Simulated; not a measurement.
# Ge4Ir4Ho4, PBE: a self-consistent calculation at fixed positions

Program: an electronic-structure code (development build), plane waves with its own PAW datasets. The cell is a known structure type with other elements put in, then strained and with its atoms displaced. It was generated, and needn't be a real material.

## Input

Lengths are in Å, energies in eV and positions fractional. Keys for the starting density, mixing and convergence are left out.

```yaml
crystal:
  lattice:
    - [7.109231, 0.047149, -0.028613]
    - [0.02803, 4.278356, 0.007913]
    - [-0.028578, 0.013293, 7.202723]
  atoms:
    - { symbol: Ge, position: [0.795569, 0.211513, 0.596951] }
    - { symbol: Ge, position: [0.70761, 0.72136, 0.105959] }
    - { symbol: Ge, position: [0.3184, 0.251586, 0.90873] }
    - { symbol: Ge, position: [0.179935, 0.788701, 0.38674] }
    - { symbol: Ir, position: [0.214133, 0.247655, 0.600057] }
    - { symbol: Ir, position: [0.313824, 0.683156, 0.032863] }
    - { symbol: Ir, position: [0.718643, 0.290492, 0.932161] }
    - { symbol: Ir, position: [0.788608, 0.770746, 0.415046] }
    - { symbol: Ho, position: [0.984761, 0.219559, 0.180152] }
    - { symbol: Ho, position: [0.49841, 0.742413, 0.705026] }
    - { symbol: Ho, position: [0.530973, 0.258018, 0.298816] }
    - { symbol: Ho, position: [0.001264, 0.704393, 0.806733] }
kpoints:
  mp_grid: { grid: [3, 4, 3], shift: [0.5, 0.5, 0.0] }
magnetization:
  spin_polarized: false
scf:
  occupations: { method: fermi_dirac }
  lower_state_search: "off"
hamiltonian:
  pseudopotentials: { kind: paw }
  xc: pbe
basis:
  ecutwfc: 420
```

## Result

- Free energy: -110194.7939 eV per cell, -9182.8995 eV per atom (its zero depends on the PAW datasets)
- Energy extrapolated to zero smearing: -110193.5069 eV per cell
- Valence electrons: 208
- k-points at the start of the run: 18
- Spin: not polarised

Electrons near each atom are the smooth valence density's integral over a sphere (radii in Å: Ge 1.40, Ir 1.40, Ho 1.40). The spheres may overlap, only waves up to 11 Å⁻¹ are summed, and the values aren't ionic charges.

| Atom | Electrons |
|---|---|
| Ge 1 | 13.38 |
| Ge 2 | 13.74 |
| Ge 3 | 14.06 |
| Ge 4 | 13.04 |
| Ir 5 | 16.08 |
| Ir 6 | 16.43 |
| Ir 7 | 16.32 |
| Ir 8 | 16.25 |
| Ho 9 | 19.22 |
| Ho 10 | 19.14 |
| Ho 11 | 19.11 |
| Ho 12 | 19.13 |

Long-wave Fourier components of the smooth valence density, as its integral over the cell times exp(-iG·r), in electrons:

| h k l | d, Å | Re | Im |
|---|---|---|---|
| 0 0 1 | 7.202 | 7.71 | 3.17 |
| 1 0 0 | 7.109 | -1.23 | 7.47 |
| 1 0 -1 | 5.080 | -14.1 | -0.51 |
| 1 0 1 | 5.039 | 8.17 | -4.23 |
| 0 1 0 | 4.278 | -6.56 | -1.38 |
| 1 1 0 | 3.687 | 7.78 | 2.22 |
| 0 1 1 | 3.684 | -26.4 | -8.08 |
| 0 1 -1 | 3.672 | -2.65 | 5.39 |
| 1 -1 0 | 3.644 | 2.87 | 0.62 |
| 0 0 2 | 3.601 | -6.85 | 2.00 |
| 2 0 0 | 3.554 | -12.2 | 1.67 |
| 1 1 -1 | 3.283 | 3.98 | 4.92 |
| 1 1 1 | 3.281 | 8.07 | -12.7 |
| 1 -1 -1 | 3.261 | -1.26 | 7.66 |

This state isn't known to be the ground state.
